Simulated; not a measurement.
# Sn2As2Na2, a composed functional: a self-consistent calculation at fixed positions

Program: an electronic-structure code (development build), plane waves with its own PAW datasets. The cell is a slab in vacuum. It was generated, and needn't be a real material.

## Input

Lengths are in Å, energies in eV and positions fractional. Keys for the starting density, mixing and convergence are left out.

```yaml
crystal:
  lattice:
    - [3.994011, 0.0, 0.0]
    - [1.984924, -3.368892, 0.0]
    - [0.0, 0.0, 26.18953546]
  atoms:
    - { symbol: Sn, position: [0.019924, 0.037276, 0.56428821] }
    - { symbol: Sn, position: [0.011903, 0.97069, 0.32455711] }
    - { symbol: As, position: [0.33296, 0.348249, 0.60089203] }
    - { symbol: As, position: [0.641899, 0.73903, 0.382608] }
    - { symbol: Na, position: [0.671125, 0.653642, 0.67544289] }
    - { symbol: Na, position: [0.345027, 0.347497, 0.45891217] }
kpoints:
  mp_grid: { grid: [5, 5, 1], shift: [0.0, 0.5, 0.0] }
magnetization:
  spin_polarized: false
scf:
  occupations: { method: fermi_dirac, width: 0.1029 }
  lower_state_search: "off"
hamiltonian:
  pseudopotentials: { kind: paw }
  xc:
    exchange: { pbe: { weight: 1.0, kappa: 0.949, mu: 0.1273 } }
    correlation: pbe
efield:
  axis: 3
  dipole_correction: true
  amplitude: 0.255
basis:
  ecutwfc: 420
```

## Result

- Free energy: -24458.0104 eV per cell, -4076.3351 eV per atom (its zero depends on the PAW datasets)
- Energy extrapolated to zero smearing: -24457.9733 eV per cell
- Valence electrons: 76
- k-points at the start of the run: 13
- Spin: not polarised

Electrons near each atom are the smooth valence density's integral over a sphere (radii in Å: Sn 1.40, As 1.40, Na 1.40). The spheres may overlap, only waves up to 11 Å⁻¹ are summed, and the values aren't ionic charges.

| Atom | Electrons |
|---|---|
| Sn 1 | 12.51 |
| Sn 2 | 12.18 |
| As 3 | 14.39 |
| As 4 | 14.03 |
| Na 5 | 8.24 |
| Na 6 | 8.24 |

Long-wave Fourier components of the smooth valence density, as the integral over the cell of the density times exp(-iG·r), in electrons:

| h k l | d, Å | Re | Im |
|---|---|---|---|
| 0 0 1 | 26.189 | -54.8 | -2.49 |
| 0 0 2 | 13.095 | 9.55 | -1.00 |
| 0 0 3 | 8.730 | 23.6 | 8.97 |
| 0 0 4 | 6.547 | -27.1 | -14.1 |
| 0 0 5 | 5.238 | 13.1 | 11.3 |
| 0 0 6 | 4.365 | -3.74 | -2.57 |
| 0 0 7 | 3.741 | 6.48 | -6.92 |
| 1 0 0 | 3.441 | -1.50 | -2.44 |
| 1 1 0 | 3.430 | -0.71 | 0.63 |
| 1 0 1 | 3.412 | 6.69 | 0.39 |
| 1 0 -1 | 3.412 | -1.87 | 10.6 |
| 1 1 1 | 3.401 | -0.05 | -7.71 |
| 1 1 -1 | 3.401 | 3.18 | 0.69 |
| 0 1 0 | 3.369 | 2.58 | 1.47 |

This state isn't known to be the ground state.
